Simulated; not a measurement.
# Bi2Se2Te, r2SCAN: a self-consistent calculation at fixed positions

Program: an electronic-structure code (development build), plane waves with its own PAW datasets. The cell matches entry 9004849 of the Crystallography Open Database, at 0.994 times its volume per atom.

## Input

Lengths are in Å, energies in eV and positions fractional. Keys for the starting density, mixing and convergence are left out.

```yaml
crystal:
  lattice:
    - [4.174109, 0.0, 0.0]
    - [-2.087055, 3.614891, 0.0]
    - [-2.087055, 1.204964, 9.691687]
  atoms:
    - { symbol: Bi, position: [0.39806, 0.60194, 0.19418] }
    - { symbol: Bi, position: [0.60194, 0.39806, 0.80582] }
    - { symbol: Se, position: [0.2116, 0.7884, 0.6348] }
    - { symbol: Se, position: [0.7884, 0.2116, 0.3652] }
    - { symbol: Te, position: [0.0, 0.0, 0.0] }
kpoints:
  mp_grid: { grid: [5, 5, 2], shift: [0.5, 0.5, 0.0] }
magnetization:
  spin_polarized: false
scf:
  occupations: { method: fermi_dirac }
  lower_state_search: "off"
hamiltonian:
  pseudopotentials: { kind: paw }
  xc: r2scan
basis:
  ecutwfc: 500
```

## Result

- Free energy: -42774.3749 eV per cell, -8554.8750 eV per atom (its zero depends on the PAW datasets)
- Energy extrapolated to zero smearing: -42774.3746 eV per cell
- Valence electrons: 78
- k-points at the start of the run: 18
- Spin: not polarised

Electrons near each atom are the smooth valence density's integral over a sphere (radii in Å: Bi 1.40, Se 1.40, Te 1.40). The spheres may overlap, only waves up to 11 Å⁻¹ are summed, and the values aren't ionic charges.

| Atom | Electrons |
|---|---|
| Bi 1 | 12.70 |
| Bi 2 | 12.70 |
| Se 3 | 14.87 |
| Se 4 | 14.87 |
| Te 5 | 14.27 |

Long-wave Fourier components of the smooth valence density, as its integral over the cell times exp(-iG·r), in electrons:

| h k l | d, Å | Re | Im |
|---|---|---|---|
| 0 0 1 | 9.692 | 4.21 | 0.00 |
| 0 0 2 | 4.846 | -7.81 | 0.00 |
| 1 -1 -1 | 3.587 | 1.72 | 0.00 |
| 0 1 0 | 3.587 | 1.72 | 0.00 |
| 1 0 0 | 3.587 | 1.72 | 0.00 |
| 1 0 -1 | 3.508 | -5.34 | 0.00 |
| 0 1 1 | 3.508 | -5.34 | 0.00 |
| 1 -1 0 | 3.508 | -5.33 | 0.00 |
| 0 1 -1 | 3.237 | 8.88 | 0.00 |
| 1 0 1 | 3.237 | 8.88 | 0.00 |
| 1 -1 -2 | 3.237 | 8.88 | 0.00 |
| 0 0 3 | 3.231 | 14.2 | 0.00 |
| 1 0 -2 | 3.070 | 46.2 | 0.00 |
| 1 -1 1 | 3.070 | 46.3 | 0.00 |

This state isn't known to be the ground state.
